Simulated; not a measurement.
# Bi2P2O8, r2SCAN with spin-orbit coupling: a self-consistent calculation at fixed positions

Program: an electronic-structure code (development build), plane waves with its own PAW datasets. The cell matches entry 9008089 of the Crystallography Open Database, at 0.989 times its volume per atom.

## Input

Lengths are in Å, energies in eV and positions fractional. Keys for the starting density, mixing and convergence are left out.

```yaml
crystal:
  lattice:
    - [4.862218, 0.0, 0.0]
    - [0.0, 7.034275, 0.0]
    - [-0.514967, 0.0, 4.664501]
  atoms:
    - { symbol: Bi, position: [0.144, 0.0, 0.175] }
    - { symbol: Bi, position: [0.856, 0.5, 0.825] }
    - { symbol: P, position: [0.31, 0.5, 0.325] }
    - { symbol: P, position: [0.69, 0.0, 0.675] }
    - { symbol: O, position: [0.22, 0.332, 0.125] }
    - { symbol: O, position: [0.78, 0.832, 0.875] }
    - { symbol: O, position: [0.108, 0.668, 0.257] }
    - { symbol: O, position: [0.892, 0.168, 0.743] }
    - { symbol: O, position: [0.607, 0.561, 0.278] }
    - { symbol: O, position: [0.393, 0.061, 0.722] }
    - { symbol: O, position: [0.3, 0.439, 0.64] }
    - { symbol: O, position: [0.7, 0.939, 0.36] }
kpoints:
  mp_grid: { grid: [4, 3, 4], shift: [0.5, 0.0, 0.0] }
magnetization:
  noncollinear: true
  spin_orbit: true
scf:
  occupations: { method: methfessel_paxton, width: 0.1831 }
hamiltonian:
  pseudopotentials: { kind: paw_fr }
  xc: r2scan
basis:
  ecutwfc: 500
```

## Result

- Free energy: -30821.9727 eV per cell, -2568.4977 eV per atom (its zero depends on the PAW datasets)
- Energy extrapolated to zero smearing: -30821.9727 eV per cell
- Valence electrons: 88
- k-points at the start of the run: 16
- Spin: spinor wavefunctions, with every site's spin moment under 0.01 μB

Electrons near each atom are the smooth valence density's integral over a sphere (radii in Å: Bi 1.40, P 1.39, O 0.95). The spheres may overlap, only waves up to 11 Å⁻¹ are summed, and the values aren't ionic charges.

| Atom | Electrons |
|---|---|
| Bi 1 | 12.43 |
| Bi 2 | 12.43 |
| P 3 | 9.70 |
| P 4 | 9.70 |
| O 5 | 5.92 |
| O 6 | 5.92 |
| O 7 | 5.91 |
| O 8 | 5.91 |
| O 9 | 5.86 |
| O 10 | 5.86 |
| O 11 | 5.87 |
| O 12 | 5.87 |

Long-wave Fourier components of the smooth valence density, as its integral over the cell times exp(-iG·r), in electrons:

| h k l | d, Å | Re | Im |
|---|---|---|---|
| 1 0 0 | 4.833 | 9.95 | 0.00 |
| 0 0 1 | 4.665 | 5.53 | 0.00 |
| 1 1 0 | 3.983 | -9.41 | 0.38 |
| 1 -1 0 | 3.983 | 9.41 | 0.38 |
| 0 1 1 | 3.888 | 9.45 | -2.38 |
| 0 1 -1 | 3.888 | -9.45 | 2.38 |
| 1 0 -1 | 3.557 | 25.9 | 0.00 |
| 0 2 0 | 3.517 | 26.1 | -0.03 |
| 1 0 1 | 3.186 | -4.92 | 0.00 |
| 1 1 -1 | 3.174 | -5.06 | 2.04 |
| 1 -1 -1 | 3.174 | 5.06 | 2.04 |
| 1 1 1 | 2.902 | -1.58 | -17.3 |
| 1 -1 1 | 2.902 | 1.58 | -17.3 |
| 1 2 0 | 2.844 | -3.11 | -1.54 |

This state isn't known to be the ground state.
